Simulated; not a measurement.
# LaFeGe3, PBE with spin-orbit coupling: a self-consistent calculation at fixed positions

Program: an electronic-structure code (development build), plane waves with its own PAW datasets. The cell is strained, with displaced atoms. It was generated, and needn't be a real material.

## Input

Lengths are in Å, energies in eV and positions fractional. Keys for the starting density, mixing and convergence are left out.

```yaml
crystal:
  lattice:
    - [0.037204, 4.350426, 0.076164]
    - [4.375293, 0.037204, -0.02093]
    - [2.230152, 2.10683, -5.011745]
  atoms:
    - { symbol: La, position: [0.042791, 0.016931, 0.022157] }
    - { symbol: Fe, position: [0.660984, 0.653388, 0.685344], spin: 4, spin_axis: [0.37952, 0.35854, -0.85289] }
    - { symbol: Ge, position: [0.423472, 0.465383, 0.107172] }
    - { symbol: Ge, position: [0.787618, 0.265838, 0.452034] }
    - { symbol: Ge, position: [0.281407, 0.770737, 0.454107] }
kpoints:
  mp_grid: { grid: [5, 5, 4], shift: [0.5, 0.5, 0.5] }
magnetization:
  noncollinear: true
  spin_orbit: true
scf:
  occupations: { method: fermi_dirac }
hamiltonian:
  pseudopotentials: { kind: paw_fr }
  xc: pbe
basis:
  ecutwfc: 420
```

## Result

- Free energy: -23623.1211 eV per cell, -4724.6242 eV per atom (its zero depends on the PAW datasets)
- Energy extrapolated to zero smearing: -23623.0725 eV per cell
- Valence electrons: 69
- k-points at the start of the run: 100
- Spin: spinor wavefunctions
- Total spin moment of the cell: about (0.0, 0.0, 0.0) μB

Electrons near each atom are the smooth valence density's integral over a sphere (radii in Å: La 1.40, Fe 1.40, Ge 1.40). The spheres may overlap, only waves up to 11 Å⁻¹ are summed, and the values aren't ionic charges. The spin moments are the program's own, under a smooth weight round each atom that overlaps its neighbours', so an atom can show some of a neighbour's spin and they needn't add up to the total.

| Atom | Electrons | Spin moment (x, y, z), μB |
|---|---|---|
| La 1 | 8.29 | 0.00, 0.00, 0.00 |
| Fe 2 | 16.04 | -0.01, 0.00, 0.01 |
| Ge 3 | 13.28 | 0.00, 0.00, 0.00 |
| Ge 4 | 13.00 | 0.00, 0.00, 0.00 |
| Ge 5 | 13.02 | 0.00, 0.00, 0.00 |

Long-wave Fourier components of the smooth valence density, as its integral over the cell times exp(-iG·r), in electrons:

| h k l | d, Å | Re | Im |
|---|---|---|---|
| 0 0 1 | 5.037 | -11.8 | -2.53 |
| 1 0 0 | 4.044 | -10.7 | 4.34 |
| 0 1 1 | 4.027 | -11.7 | -7.92 |
| 0 1 0 | 3.998 | -12.1 | 7.79 |
| 1 0 1 | 3.942 | -13.2 | -11.1 |
| 1 1 1 | 3.111 | 5.52 | -1.10 |
| 1 -1 0 | 3.058 | 5.62 | 3.33 |
| 1 0 -1 | 2.704 | 9.78 | -6.82 |
| 0 1 2 | 2.677 | 10.1 | 5.57 |
| 1 1 0 | 2.668 | 22.7 | -11.0 |
| 1 -1 -1 | 2.651 | 20.3 | -9.30 |
| 0 1 -1 | 2.651 | 7.70 | -4.67 |
| 1 1 2 | 2.626 | 22.5 | 6.96 |
| 1 0 2 | 2.614 | 7.16 | 3.18 |

This state isn't known to be the ground state.
